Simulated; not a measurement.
# InSm, PBE: a self-consistent calculation at fixed positions

Program: an electronic-structure code (development build), plane waves with its own PAW datasets. The cell is a known structure type with other elements put in, then strained and with its atoms displaced. It was generated, and needn't be a real material.

## Input

Lengths are in Å, energies in eV and positions fractional. Keys for the starting density, mixing and convergence are left out.

```yaml
crystal:
  lattice:
    - [3.900016, -0.026433, -0.098076]
    - [-0.026433, 3.761547, 0.06459]
    - [-0.098076, 0.06459, 3.787985]
  atoms:
    - { symbol: In, position: [0.010347, 0.964941, 0.050356] }
    - { symbol: Sm, position: [0.544527, 0.521548, 0.490246] }
kpoints:
  mp_grid: { grid: [5, 5, 5], shift: [0.0, 0.0, 0.5] }
magnetization:
  spin_polarized: false
scf:
  occupations: { method: fermi_dirac }
  lower_state_search: "off"
hamiltonian:
  pseudopotentials: { kind: paw }
  xc: pbe
basis:
  ecutwfc: 420
```

## Result

- Free energy: -13838.6688 eV per cell, -6919.3344 eV per atom (its zero depends on the PAW datasets)
- Energy extrapolated to zero smearing: -13838.2960 eV per cell
- Valence electrons: 29
- k-points at the start of the run: 63
- Spin: not polarised

Electrons near each atom are the smooth valence density's integral over a sphere (radii in Å: In 1.40, Sm 1.40). The spheres may overlap, only waves up to 11 Å⁻¹ are summed, and the values aren't ionic charges.

| Atom | Electrons |
|---|---|
| In 1 | 11.56 |
| Sm 2 | 13.73 |

Long-wave Fourier components of the smooth valence density, as its integral over the cell times exp(-iG·r), in electrons:

| h k l | d, Å | Re | Im |
|---|---|---|---|
| 1 0 0 | 3.896 | -1.09 | 2.38 |
| 0 0 1 | 3.783 | -1.86 | -3.50 |
| 0 1 0 | 3.760 | -1.54 | 3.42 |
| 1 0 -1 | 2.785 | 14.4 | -0.92 |
| 1 -1 0 | 2.722 | 14.3 | -3.07 |
| 0 1 1 | 2.713 | 14.6 | -1.23 |
| 1 1 0 | 2.689 | 13.7 | -2.06 |
| 1 0 1 | 2.648 | 13.6 | -4.12 |
| 0 1 -1 | 2.623 | 13.0 | 1.91 |
| 1 -1 -1 | 2.275 | -0.66 | 1.47 |
| 1 1 -1 | 2.203 | -0.66 | 5.21 |
| 1 1 1 | 2.180 | -0.41 | 1.23 |
| 1 -1 1 | 2.150 | -1.58 | -2.44 |
| 2 0 0 | 1.948 | 8.64 | -3.20 |

This state isn't known to be the ground state.
